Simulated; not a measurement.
# In3Tb, revPBE: a self-consistent calculation at fixed positions

Program: an electronic-structure code (development build), plane waves with its own PAW datasets. The cell is a crystal's, with a point defect. It was generated, and needn't be a real material.

## Input

Lengths are in Å, energies in eV and positions fractional. Keys for the starting density, mixing and convergence are left out.

```yaml
crystal:
  lattice:
    - [4.907888, -0.020276, 0.01161]
    - [-0.020276, 4.832026, -0.009592]
    - [0.01161, -0.009592, 4.668974]
  atoms:
    - { symbol: In, position: [0.887412, 0.556018, 0.475958] }
    - { symbol: Tb, position: [0.436019, 0.030207, 0.536219] }
    - { symbol: In, position: [0.487516, 0.40084, 0.974775] }
    - { symbol: In, position: [0.99898, 0.931221, 0.052923] }
kpoints:
  mp_grid: { grid: [4, 4, 4], shift: [0.5, 0.5, 0.5] }
magnetization:
  spin_polarized: false
scf:
  occupations: { method: fermi_dirac }
  lower_state_search: "off"
hamiltonian:
  pseudopotentials: { kind: paw }
  xc: revpbe
basis:
  ecutwfc: 420
```

## Result

- Free energy: -26758.6950 eV per cell, -6689.6738 eV per atom (its zero depends on the PAW datasets)
- Energy extrapolated to zero smearing: -26758.2697 eV per cell
- Valence electrons: 58
- k-points at the start of the run: 32
- Spin: not polarised

Electrons near each atom are the smooth valence density's integral over a sphere (radii in Å: In 1.40, Tb 1.40). The spheres may overlap, only waves up to 11 Å⁻¹ are summed, and the values aren't ionic charges.

| Atom | Electrons |
|---|---|
| In 1 | 11.46 |
| Tb 2 | 16.92 |
| In 3 | 11.49 |
| In 4 | 11.45 |

Long-wave Fourier components of the smooth valence density, as its integral over the cell times exp(-iG·r), in electrons:

| h k l | d, Å | Re | Im |
|---|---|---|---|
| 1 0 0 | 4.908 | -6.22 | -0.04 |
| 0 1 0 | 4.832 | 6.31 | -1.07 |
| 0 0 1 | 4.669 | -5.09 | 0.20 |
| 1 -1 0 | 3.458 | 0.16 | -22.5 |
| 1 1 0 | 3.429 | -6.31 | 3.43 |
| 1 0 1 | 3.391 | 6.80 | -8.79 |
| 1 0 -1 | 3.375 | 2.68 | 6.46 |
| 0 1 -1 | 3.364 | -6.76 | -2.45 |
| 0 1 1 | 3.351 | -0.93 | -1.57 |
| 1 -1 1 | 2.787 | 24.3 | 3.01 |
| 1 -1 -1 | 2.770 | 24.0 | 8.30 |
| 1 1 1 | 2.764 | 28.4 | 9.22 |
| 1 1 -1 | 2.763 | 27.6 | 14.5 |
| 2 0 0 | 2.454 | 20.0 | 14.2 |

This state isn't known to be the ground state.
